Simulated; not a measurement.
# Mg2Sb2Sr, a composed functional: a self-consistent calculation at fixed positions

Program: an electronic-structure code (development build), plane waves with its own PAW datasets. The cell is strained, with displaced atoms. It was generated, and needn't be a real material.

## Input

Lengths are in Å, energies in eV and positions fractional. Keys for the starting density, mixing and convergence are left out.

```yaml
crystal:
  lattice:
    - [4.748458, -0.022569, -0.016217]
    - [-2.393774, 4.101008, -0.012912]
    - [-0.027017, -0.040436, 7.834764]
  atoms:
    - { symbol: Mg, position: [0.451567, 0.773158, 0.618287] }
    - { symbol: Mg, position: [0.612145, 0.330442, 0.364859] }
    - { symbol: Sb, position: [0.394749, 0.731808, 0.270396] }
    - { symbol: Sb, position: [0.666923, 0.368315, 0.763163] }
    - { symbol: Sr, position: [0.130256, 0.056829, 0.969408] }
kpoints:
  mp_grid: { grid: [3, 3, 1], shift: [0, 0, 0] }
magnetization:
  spin_polarized: false
scf:
  occupations: { method: fermi_dirac }
hamiltonian:
  pseudopotentials: { kind: paw }
  xc:
    exchange: pbe
    correlation: pbe
    exx: [{ coeff: 0.177, omega: 0.64 }, { coeff: 0.053 }]
basis:
  ecutwfc: 420
```

## Result

The hybrid ran on the mesh above. Its free energy and density were then corrected to a 5×5×3 mesh, by adding the change that a PBE run showed between the two meshes.

- Free energy: -20370.9701 eV per cell, -4074.1940 eV per atom (its zero depends on the PAW datasets)
- Valence electrons: 60
- k-points at the start of the run: 5
- Spin: not polarised

Electrons near each atom are the smooth valence density's integral over a sphere (radii in Å: Mg 1.40, Sb 1.40, Sr 1.40). The spheres may overlap, only waves up to 11 Å⁻¹ are summed, and the values aren't ionic charges.

| Atom | Electrons |
|---|---|
| Mg 1 | 8.93 |
| Mg 2 | 8.95 |
| Sb 3 | 13.31 |
| Sb 4 | 13.35 |
| Sr 5 | 8.09 |

Long-wave Fourier components of the smooth valence density, as its integral over the cell times exp(-iG·r), in electrons:

| h k l | d, Å | Re | Im |
|---|---|---|---|
| 0 0 1 | 7.834 | -5.15 | 1.01 |
| 1 -1 0 | 4.124 | -8.66 | -4.56 |
| 0 1 0 | 4.089 | -5.68 | 1.61 |
| 1 0 0 | 4.089 | -23.8 | 1.06 |
| 0 0 2 | 3.917 | -16.0 | 6.79 |
| 1 -1 -1 | 3.650 | -0.06 | -6.68 |
| 1 -1 1 | 3.648 | 17.8 | -2.47 |
| 1 0 -1 | 3.642 | 22.7 | -7.13 |
| 0 1 -1 | 3.641 | -1.75 | -3.74 |
| 0 1 1 | 3.610 | 14.3 | -6.31 |
| 1 0 1 | 3.609 | 4.44 | -0.95 |
| 1 0 -2 | 2.845 | 18.7 | -5.84 |
| 0 1 -2 | 2.844 | -1.39 | 1.97 |
| 1 -1 -2 | 2.841 | -2.82 | -0.96 |

This state isn't known to be the ground state.
